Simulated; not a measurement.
# F6B2K2, r2SCAN: a self-consistent calculation at fixed positions

Program: an electronic-structure code (development build), plane waves with its own PAW datasets. The cell is a known structure type with other elements put in, at an estimated volume. It was generated, and needn't be a real material.

## Input

Lengths are in Å, energies in eV and positions fractional. Keys for the starting density, mixing and convergence are left out.

```yaml
crystal:
  lattice:
    - [-2.955252, 2.955252, 3.91701]
    - [2.955252, -2.955252, 3.91701]
    - [2.955252, 2.955252, -3.91701]
  atoms:
    - { symbol: F, position: [0.75, 0.25, 0.5] }
    - { symbol: F, position: [0.25, 0.75, 0.5] }
    - { symbol: B, position: [0.5, 0.0, 0.5] }
    - { symbol: B, position: [0.0, 0.5, 0.5] }
    - { symbol: K, position: [0.25, 0.25, 0.0] }
    - { symbol: K, position: [0.75, 0.75, 0.0] }
    - { symbol: F, position: [0.732, 0.232, 0.964] }
    - { symbol: F, position: [0.232, 0.268, 0.5] }
    - { symbol: F, position: [0.268, 0.768, 0.036] }
    - { symbol: F, position: [0.768, 0.732, 0.5] }
kpoints:
  mp_grid: { grid: [4, 4, 4], shift: [0.5, 0.5, 0.5] }
magnetization:
  spin_polarized: false
scf:
  occupations: { method: cold, width: 0.2425 }
  lower_state_search: "off"
hamiltonian:
  pseudopotentials: { kind: paw }
  xc: r2scan
basis:
  ecutwfc: 500
```

## Result

- Free energy: -8255.3661 eV per cell, -825.5366 eV per atom (its zero depends on the PAW datasets)
- Energy extrapolated to zero smearing: -8255.3616 eV per cell
- Valence electrons: 66
- k-points at the start of the run: 11
- Spin: not polarised

Electrons near each atom are the smooth valence density's integral over a sphere (radii in Å: F 0.96, B 1.15, K 1.40). The spheres may overlap, only waves up to 11 Å⁻¹ are summed, and the values aren't ionic charges.

| Atom | Electrons |
|---|---|
| F 1 | 6.65 |
| F 2 | 6.65 |
| B 3 | 1.95 |
| B 4 | 1.95 |
| K 5 | 7.82 |
| K 6 | 7.82 |
| F 7 | 6.65 |
| F 8 | 6.65 |
| F 9 | 6.65 |
| F 10 | 6.65 |

Long-wave Fourier components of the smooth valence density, as its integral over the cell times exp(-iG·r), in electrons:

| h k l | d, Å | Re | Im |
|---|---|---|---|
| 0 0 1 | 4.179 | -3.16 | 0.00 |
| 1 -1 0 | 4.179 | -3.16 | 0.00 |
| 1 1 -1 | 3.917 | 2.93 | 0.00 |
| 1 -1 1 | 2.955 | 1.48 | 0.00 |
| 1 -1 -1 | 2.955 | 1.48 | 0.00 |
| 0 2 -1 | 2.858 | -1.06 | 0.00 |
| 1 1 0 | 2.858 | -1.06 | 0.00 |
| 1 1 -2 | 2.858 | -1.06 | 0.00 |
| 2 0 -1 | 2.858 | -1.06 | 0.00 |
| 1 0 1 | 2.505 | -4.40 | 0.00 |
| 1 -2 1 | 2.505 | 4.40 | 0.00 |
| 0 1 1 | 2.505 | 4.40 | 0.00 |
| 0 1 -2 | 2.505 | -4.40 | 0.00 |
| 2 -1 0 | 2.505 | 4.40 | 0.00 |

This state isn't known to be the ground state.
